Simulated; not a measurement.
# RuO3La, r2SCAN +U with spin-orbit coupling: a self-consistent calculation at fixed positions

Program: an electronic-structure code (development build), plane waves with its own PAW datasets. The cell is a known structure type with other elements put in, at an estimated volume, with no exact symmetry. It was generated, and needn't be a real material.

## Input

Lengths are in Å, energies in eV and positions fractional. Keys for the starting density, mixing and convergence are left out.

```yaml
crystal:
  lattice:
    - [4.04363782, 0.0, 0.0]
    - [0.0, 4.04363782, 0.0]
    - [0.0, 0.0, 4.04363782]
  atoms:
    - { symbol: Ru, position: [5.1301e-05, 0.010068354, 0.013208342] }
    - { symbol: O, position: [0.499889764, 0.008864551, 0.011090835] }
    - { symbol: O, position: [0.983421843, 0.493538288, 0.002338345] }
    - { symbol: O, position: [0.99358228, 0.001104623, 0.491398138] }
    - { symbol: La, position: [0.514946643, 0.516506033, 0.523981505] }
kpoints:
  mp_grid: { grid: [5, 5, 5], shift: [0.5, 0.5, 0.5] }
magnetization:
  noncollinear: true
  spin_orbit: true
scf:
  occupations: { method: fermi_dirac }
hamiltonian:
  pseudopotentials: { kind: paw_fr }
  xc: r2scan
  hubbard:
    projectors: all-electron-ortho-atomic
    sites: [{ species: Ru, l: d, u_eff: 3.66 }]
basis:
  ecutwfc: 500
```

## Result

- Free energy: -13840.8730 eV per cell, -2768.1746 eV per atom (its zero depends on the PAW datasets)
- Energy extrapolated to zero smearing: -13840.8300 eV per cell
- Valence electrons: 45
- k-points at the start of the run: 63
- Spin: spinor wavefunctions, with every site's spin moment under 0.01 μB

Electrons near each atom are the smooth valence density's integral over a sphere (radii in Å: Ru 1.40, O 0.95, La 1.40). The spheres may overlap, only waves up to 11 Å⁻¹ are summed, and the values aren't ionic charges.

| Atom | Electrons |
|---|---|
| Ru 1 | 15.69 |
| O 2 | 5.72 |
| O 3 | 5.73 |
| O 4 | 5.73 |
| La 5 | 7.98 |

Eigenvalues of the Hubbard occupation matrices (spin and orbital together):

- Ru 1 4d: 0.32 0.32 0.32 0.32 0.74 0.74 0.95 0.95 0.95 0.95

Long-wave Fourier components of the smooth valence density, as the integral over the cell of the density times exp(-iG·r), in electrons:

| h k l | d, Å | Re | Im |
|---|---|---|---|
| 0 0 1 | 4.044 | 11.1 | -0.79 |
| 0 1 0 | 4.044 | 11.1 | -0.66 |
| 1 0 0 | 4.044 | 11.1 | 1.31 |
| 0 1 1 | 2.859 | 8.15 | -3.13 |
| 0 1 -1 | 2.859 | 8.41 | 0.44 |
| 1 0 1 | 2.859 | 8.26 | -1.37 |
| 1 0 -1 | 2.859 | 8.35 | 1.23 |
| 1 1 0 | 2.859 | 8.35 | -1.56 |
| 1 -1 0 | 2.859 | 8.39 | 0.28 |
| 1 1 1 | 2.335 | -5.89 | -0.63 |
| 1 1 -1 | 2.335 | -5.97 | -0.31 |
| 1 -1 1 | 2.335 | -5.97 | -0.33 |
| 1 -1 -1 | 2.335 | -6.03 | -0.03 |
| 0 0 2 | 2.022 | 16.3 | -1.58 |

A later search on this cell and these settings reached a state 67 meV per atom lower, so the state above isn't the ground state.
